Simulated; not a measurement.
# Zn, r2SCAN: a self-consistent calculation at fixed positions

Program: an electronic-structure code (development build), plane waves with its own PAW datasets. The cell is a known structure type with other elements put in, at an estimated volume. It was generated, and needn't be a real material.

## Input

Lengths are in Å, energies in eV and positions fractional. Keys for the starting density, mixing and convergence are left out.

```yaml
crystal:
  lattice:
    - [-1.640956, 1.640956, 1.353736]
    - [1.640956, -1.640956, 1.353736]
    - [1.640956, 1.640956, -1.353736]
  atoms:
    - { symbol: Zn, position: [0.0, 0.0, 0.0] }
kpoints:
  mp_grid: { grid: [8, 8, 8], shift: [0.0, 0.0, 0.0] }
magnetization:
  spin_polarized: false
scf:
  occupations: { method: fermi_dirac, width: 0.0375 }
  lower_state_search: "off"
hamiltonian:
  pseudopotentials: { kind: paw }
  xc: r2scan
basis:
  ecutwfc: 500
```

## Result

- Free energy: -3325.6364 eV per cell, -3325.6364 eV per atom (its zero depends on the PAW datasets)
- Energy extrapolated to zero smearing: -3325.6357 eV per cell
- Valence electrons: 12
- k-points at the start of the run: 59
- Spin: not polarised

Electrons near each atom are the smooth valence density's integral over a sphere (radii in Å: Zn 1.40). The spheres may overlap, only waves up to 11 Å⁻¹ are summed, and the values aren't ionic charges.

| Atom | Electrons |
|---|---|
| Zn 1 | 11.39 |

Long-wave Fourier components of the smooth valence density, as its integral over the cell times exp(-iG·r), in electrons:

| h k l | d, Å | Re | Im |
|---|---|---|---|
| 0 0 1 | 2.321 | 7.15 | 0.00 |
| 1 -1 0 | 2.321 | 7.15 | 0.00 |
| 0 1 0 | 2.088 | 6.57 | 0.00 |
| 0 1 -1 | 2.088 | 6.57 | 0.00 |
| 1 0 0 | 2.088 | 6.57 | 0.00 |
| 1 0 -1 | 2.088 | 6.57 | 0.00 |
| 1 -1 -1 | 1.641 | 5.35 | 0.00 |
| 1 -1 1 | 1.641 | 5.35 | 0.00 |
| 1 1 -1 | 1.354 | 4.33 | 0.00 |
| 0 1 1 | 1.290 | 4.05 | 0.00 |
| 1 0 1 | 1.290 | 4.05 | 0.00 |
| 1 0 -2 | 1.290 | 4.05 | 0.00 |
| 1 -2 0 | 1.290 | 4.05 | 0.00 |
| 1 -2 1 | 1.290 | 4.05 | 0.00 |

This state isn't known to be the ground state.
